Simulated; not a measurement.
# Cu4Cl4F2, LDA +U: a self-consistent calculation at fixed positions

Program: an electronic-structure code (development build), plane waves with its own PAW datasets. The cell is a known structure type with other elements put in, at an estimated volume. It was generated, and needn't be a real material.

## Input

Lengths are in Å, energies in eV and positions fractional. Keys for the starting density, mixing and convergence are left out.

```yaml
crystal:
  lattice:
    - [-3.809342, 4.909636, 0.0]
    - [3.809342, 0.0, 4.955618]
    - [3.809342, 4.909636, 0.0]
  atoms:
    - { symbol: Cu, position: [0.5, 0.0, 0.5] }
    - { symbol: Cu, position: [0.5, 0.0, 0.0] }
    - { symbol: Cu, position: [0.0, 0.5, 0.5] }
    - { symbol: Cu, position: [0.5, 0.5, 0.5] }
    - { symbol: Cl, position: [0.32412, 0.64824, 0.92588] }
    - { symbol: Cl, position: [0.92588, 0.85176, 0.32412] }
    - { symbol: Cl, position: [0.67588, 0.35176, 0.07412] }
    - { symbol: Cl, position: [0.07412, 0.14824, 0.67588] }
    - { symbol: F, position: [0.625, 0.25, 0.625] }
    - { symbol: F, position: [0.375, 0.75, 0.375] }
kpoints:
  mp_grid: { grid: [4, 4, 4], shift: [0.0, 0.0, 0.0] }
magnetization:
  spin_polarized: true
scf:
  occupations: { method: fermi_dirac, width: 0.0393 }
hamiltonian:
  pseudopotentials: { kind: paw }
  xc: lda
  hubbard:
    projectors: all-electron-ortho-atomic
    sites:
      - { species: Cu, l: d, u_eff: 6.5 }
      - { species: Cl, l: p, u_eff: 0.0 }
    v: [{ species: [Cu, Cl], l: [d, p], v: 0.33, r_cut: 2.802 }]
total_charge: 1
basis:
  ecutwfc: 420
```

## Result

- Free energy: -31988.0405 eV per cell, -3198.8040 eV per atom (its zero depends on the PAW datasets)
- Energy extrapolated to zero smearing: -31988.0313 eV per cell
- Valence electrons: 117
- k-points at the start of the run: 36 (the crystal's symmetry wasn't imposed)
- Spin: collinear
- Total spin moment of the cell: about 3.0 μB

Electrons near each atom are the smooth valence density's integral over a sphere (radii in Å: Cu 1.40, Cl 1.28, F 0.96). The spheres may overlap, only waves up to 11 Å⁻¹ are summed, and the values aren't ionic charges. The spin moments are the program's own, from other spheres that don't overlap.

| Atom | Electrons | Spin moment, μB |
|---|---|---|
| Cu 1 | 18.48 | 0.44 |
| Cu 2 | 18.48 | 0.44 |
| Cu 3 | 18.48 | 0.44 |
| Cu 4 | 18.48 | 0.44 |
| Cl 5 | 6.08 | 0.17 |
| Cl 6 | 6.08 | 0.17 |
| Cl 7 | 6.08 | 0.17 |
| Cl 8 | 6.08 | 0.17 |
| F 9 | 6.71 | 0.16 |
| F 10 | 6.71 | 0.16 |

Long-wave Fourier components of the smooth valence density, as its integral over the cell times exp(-iG·r), in electrons:

| h k l | d, Å | Re | Im |
|---|---|---|---|
| 0 0 1 | 5.145 | -38.1 | 0.00 |
| 0 1 1 | 5.145 | 38.1 | 0.00 |
| 1 0 0 | 5.145 | -38.1 | 0.00 |
| 1 -1 0 | 5.145 | -38.1 | 0.00 |
| 1 1 1 | 3.488 | 2.00 | 0.00 |
| 1 -1 1 | 3.488 | -2.00 | 0.00 |
| 1 0 -1 | 3.020 | -0.43 | 0.00 |
| 1 -2 -1 | 3.020 | 0.43 | 0.00 |
| 0 1 2 | 3.010 | -24.6 | 0.00 |
| 2 -1 0 | 3.010 | 24.6 | 0.00 |
| 0 1 -1 | 2.896 | 13.6 | 0.00 |
| 0 2 1 | 2.896 | -13.6 | 0.00 |
| 1 1 0 | 2.896 | -13.6 | 0.00 |
| 1 -2 0 | 2.896 | -13.6 | 0.00 |

This state isn't known to be the ground state.
